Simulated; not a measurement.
# Cl4Sc4, PBE: a self-consistent calculation at fixed positions

Program: an electronic-structure code (development build), plane waves with its own PAW datasets. The cell is a slab in vacuum. It was generated, and needn't be a real material.

## Input

Lengths are in Å, energies in eV and positions fractional. Keys for the starting density, mixing and convergence are left out.

```yaml
crystal:
  lattice:
    - [3.465057, 0.0, 0.0]
    - [-1.741285, -9.074832, 0.0]
    - [0.0, 0.0, 15.729449]
  atoms:
    - { symbol: Cl, position: [0.103878, 0.211664, 0.114605] }
    - { symbol: Cl, position: [0.630176, 0.239971, 0.307189] }
    - { symbol: Cl, position: [0.417641, 0.839425, 0.074631] }
    - { symbol: Cl, position: [0.957301, 0.904815, 0.257105] }
    - { symbol: Sc, position: [0.880472, 0.671555, 0.145009] }
    - { symbol: Sc, position: [0.359515, 0.726074, 0.343071] }
    - { symbol: Sc, position: [0.666394, 0.378739, 0.035036] }
    - { symbol: Sc, position: [0.20677, 0.409531, 0.222788] }
kpoints:
  mp_grid: { grid: [5, 2, 1], shift: [0.5, 0.5, 0.0] }
magnetization:
  spin_polarized: false
scf:
  occupations: { method: fermi_dirac }
  lower_state_search: "off"
hamiltonian:
  pseudopotentials: { kind: paw }
  xc: pbe
basis:
  ecutwfc: 420
```

## Result

- Free energy: -12868.6310 eV per cell, -1608.5789 eV per atom (its zero depends on the PAW datasets)
- Energy extrapolated to zero smearing: -12868.4713 eV per cell
- Valence electrons: 72
- k-points at the start of the run: 5
- Spin: not polarised

Electrons near each atom are the smooth valence density's integral over a sphere (radii in Å: Cl 1.28, Sc 1.40). The spheres may overlap, only waves up to 11 Å⁻¹ are summed, and the values aren't ionic charges.

| Atom | Electrons |
|---|---|
| Cl 1 | 6.26 |
| Cl 2 | 6.19 |
| Cl 3 | 6.23 |
| Cl 4 | 6.19 |
| Sc 5 | 9.44 |
| Sc 6 | 9.28 |
| Sc 7 | 9.39 |
| Sc 8 | 9.43 |

Long-wave Fourier components of the smooth valence density, as its integral over the cell times exp(-iG·r), in electrons:

| h k l | d, Å | Re | Im |
|---|---|---|---|
| 0 0 1 | 15.729 | 21.4 | -51.2 |
| 0 1 0 | 9.075 | -11.4 | 2.83 |
| 0 0 2 | 7.865 | -13.4 | -14.8 |
| 0 1 1 | 7.861 | -2.44 | 1.53 |
| 0 1 -1 | 7.861 | -10.8 | -11.7 |
| 0 1 2 | 5.943 | -2.90 | 2.00 |
| 0 1 -2 | 5.943 | 2.77 | -8.61 |
| 0 0 3 | 5.243 | 6.54 | -4.74 |
| 0 1 3 | 4.540 | 6.05 | -1.45 |
| 0 1 -3 | 4.540 | -2.24 | -1.67 |
| 0 2 0 | 4.537 | -18.5 | 12.8 |
| 0 2 1 | 4.360 | 5.21 | 22.0 |
| 0 2 -1 | 4.360 | -7.10 | -4.40 |
| 0 0 4 | 3.932 | -1.94 | -14.3 |

This state isn't known to be the ground state.
